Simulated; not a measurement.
# TlSc3BSnGaHSi, a composed functional: a self-consistent calculation at fixed positions

Program: an electronic-structure code (development build), plane waves with its own PAW datasets. The cell is a stack of two films. It was generated, and needn't be a real material.

## Input

Lengths are in Å, energies in eV and positions fractional. Keys for the starting density, mixing and convergence are left out.

```yaml
crystal:
  lattice:
    - [4.547201, -0.067075, -0.005712]
    - [-0.06142, 4.099838, 0.069753]
    - [-0.010476, 0.139715, 8.624899]
  atoms:
    - { symbol: Tl, position: [0.777682, 0.704707, 0.135744] }
    - { symbol: Sc, position: [0.275082, 0.702419, 0.3933] }
    - { symbol: Sc, position: [0.28036, 0.209346, 0.132188] }
    - { symbol: Sc, position: [0.791293, 0.196154, 0.395188] }
    - { symbol: B, position: [0.279964, 0.215493, 0.402095] }
    - { symbol: Sn, position: [0.093116, 0.364649, 0.884999] }
    - { symbol: Ga, position: [0.623419, 0.87156, 0.756299] }
    - { symbol: H, position: [0.000973, 0.870023, 0.757689] }
    - { symbol: Si, position: [0.532998, 0.371365, 0.615454] }
kpoints:
  mp_grid: { grid: [4, 5, 2], shift: [0.0, 0.5, 0.0] }
magnetization:
  spin_polarized: false
scf:
  occupations: { method: fermi_dirac }
  lower_state_search: "off"
hamiltonian:
  pseudopotentials: { kind: paw }
  xc: { exchange: slater, correlation: pbe }
basis:
  ecutwfc: 420
```

## Result

- Free energy: -27500.0667 eV per cell, -3055.5630 eV per atom (its zero depends on the PAW datasets)
- Energy extrapolated to zero smearing: -27499.9678 eV per cell
- Valence electrons: 81
- k-points at the start of the run: 22
- Spin: not polarised

Electrons near each atom are the smooth valence density's integral over a sphere (radii in Å: Tl 1.40, Sc 1.40, B 1.15, Sn 1.40, Ga 1.40, H 0.66, Si 1.40). The spheres may overlap, only waves up to 11 Å⁻¹ are summed, and the values aren't ionic charges.

| Atom | Electrons |
|---|---|
| Tl 1 | 11.44 |
| Sc 2 | 10.13 |
| Sc 3 | 9.84 |
| Sc 4 | 9.94 |
| B 5 | 3.13 |
| Sn 6 | 12.29 |
| Ga 7 | 12.11 |
| H 8 | 0.57 |
| Si 9 | 3.47 |

Long-wave Fourier components of the smooth valence density, as its integral over the cell times exp(-iG·r), in electrons:

| h k l | d, Å | Re | Im |
|---|---|---|---|
| 0 0 1 | 8.621 | 4.11 | -6.53 |
| 1 0 0 | 4.546 | 0.23 | 1.05 |
| 0 0 2 | 4.311 | -7.24 | 9.62 |
| 0 1 0 | 4.097 | -0.16 | -1.94 |
| 1 0 -1 | 4.024 | 11.5 | 0.86 |
| 1 0 1 | 4.018 | 2.88 | -4.53 |
| 0 1 1 | 3.749 | -6.82 | 0.47 |
| 0 1 -1 | 3.654 | -1.84 | -4.62 |
| 1 0 -2 | 3.131 | -0.01 | -15.6 |
| 1 0 2 | 3.125 | 13.4 | 0.12 |
| 1 -1 0 | 3.089 | 2.51 | 16.0 |
| 0 1 2 | 3.020 | -0.71 | -12.0 |
| 1 1 0 | 2.999 | -17.6 | -1.24 |
| 1 -1 -1 | 2.933 | 27.7 | 1.39 |

This state isn't known to be the ground state.
